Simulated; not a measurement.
# CaS4Rh6, PBE with spin-orbit coupling: a self-consistent calculation at fixed positions

Program: an electronic-structure code (development build), plane waves with its own PAW datasets. The cell is a known structure type with other elements put in, then strained and with its atoms displaced. It was generated, and needn't be a real material.

## Input

Lengths are in Å, energies in eV and positions fractional. Keys for the starting density, mixing and convergence are left out.

```yaml
crystal:
  lattice:
    - [7.164032, 0.095392, 0.147531]
    - [-3.499404, 6.407036, -0.128179]
    - [0.078183, -0.033297, 3.894333]
  atoms:
    - { symbol: Ca, position: [0.011604, 0.021051, 0.071466] }
    - { symbol: S, position: [0.827262, 0.173306, 0.520039] }
    - { symbol: S, position: [0.382989, 0.185231, 0.475184] }
    - { symbol: S, position: [0.797011, 0.610797, 0.546928] }
    - { symbol: Rh, position: [0.515527, 0.458502, 0.036386] }
    - { symbol: Rh, position: [0.937646, 0.464249, 0.020596] }
    - { symbol: Rh, position: [0.52465, 0.078202, 0.998265] }
    - { symbol: S, position: [0.321979, 0.671229, 0.961323] }
    - { symbol: Rh, position: [0.173468, 0.773768, 0.490374] }
    - { symbol: Rh, position: [0.567714, 0.793891, 0.54919] }
    - { symbol: Rh, position: [0.209063, 0.378017, 0.438832] }
kpoints:
  mp_grid: { grid: [3, 3, 5], shift: [0.5, 0.0, 0.5] }
magnetization:
  noncollinear: true
  spin_orbit: true
scf:
  occupations: { method: gaussian, width: 0.0277 }
hamiltonian:
  pseudopotentials: { kind: paw_fr }
  xc: pbe
basis:
  ecutwfc: 420
```

## Result

- Free energy: -43855.9376 eV per cell, -3986.9034 eV per atom (its zero depends on the PAW datasets)
- Energy extrapolated to zero smearing: -43855.9358 eV per cell
- Valence electrons: 136
- k-points at the start of the run: 23
- Spin: spinor wavefunctions, with every site's spin moment under 0.01 μB

Electrons near each atom are the smooth valence density's integral over a sphere (radii in Å: Ca 1.40, S 1.32, Rh 1.40). The spheres may overlap, only waves up to 11 Å⁻¹ are summed, and the values aren't ionic charges.

| Atom | Electrons |
|---|---|
| Ca 1 | 8.54 |
| S 2 | 5.38 |
| S 3 | 5.53 |
| S 4 | 5.34 |
| Rh 5 | 16.23 |
| Rh 6 | 16.11 |
| Rh 7 | 16.16 |
| S 8 | 5.62 |
| Rh 9 | 16.27 |
| Rh 10 | 16.33 |
| Rh 11 | 16.43 |

Long-wave Fourier components of the smooth valence density, as its integral over the cell times exp(-iG·r), in electrons:

| h k l | d, Å | Re | Im |
|---|---|---|---|
| 0 1 0 | 6.452 | -14.2 | 2.04 |
| 1 0 0 | 6.331 | -12.6 | -11.5 |
| 1 -1 0 | 6.190 | -11.3 | 5.76 |
| 0 0 1 | 3.891 | 0.02 | -7.26 |
| 1 1 0 | 3.731 | -7.44 | 1.63 |
| 1 -2 0 | 3.644 | -7.68 | 6.67 |
| 2 -1 0 | 3.579 | -8.27 | -4.76 |
| 1 -1 1 | 3.362 | -7.53 | -22.9 |
| 0 1 -1 | 3.359 | 3.20 | -24.8 |
| 1 0 1 | 3.357 | -12.6 | 11.2 |
| 0 1 1 | 3.306 | -13.5 | -15.7 |
| 1 0 -1 | 3.275 | 0.58 | 22.5 |
| 1 -1 -1 | 3.231 | -4.15 | -12.1 |
| 0 2 0 | 3.226 | 7.22 | 10.5 |

This state isn't known to be the ground state.
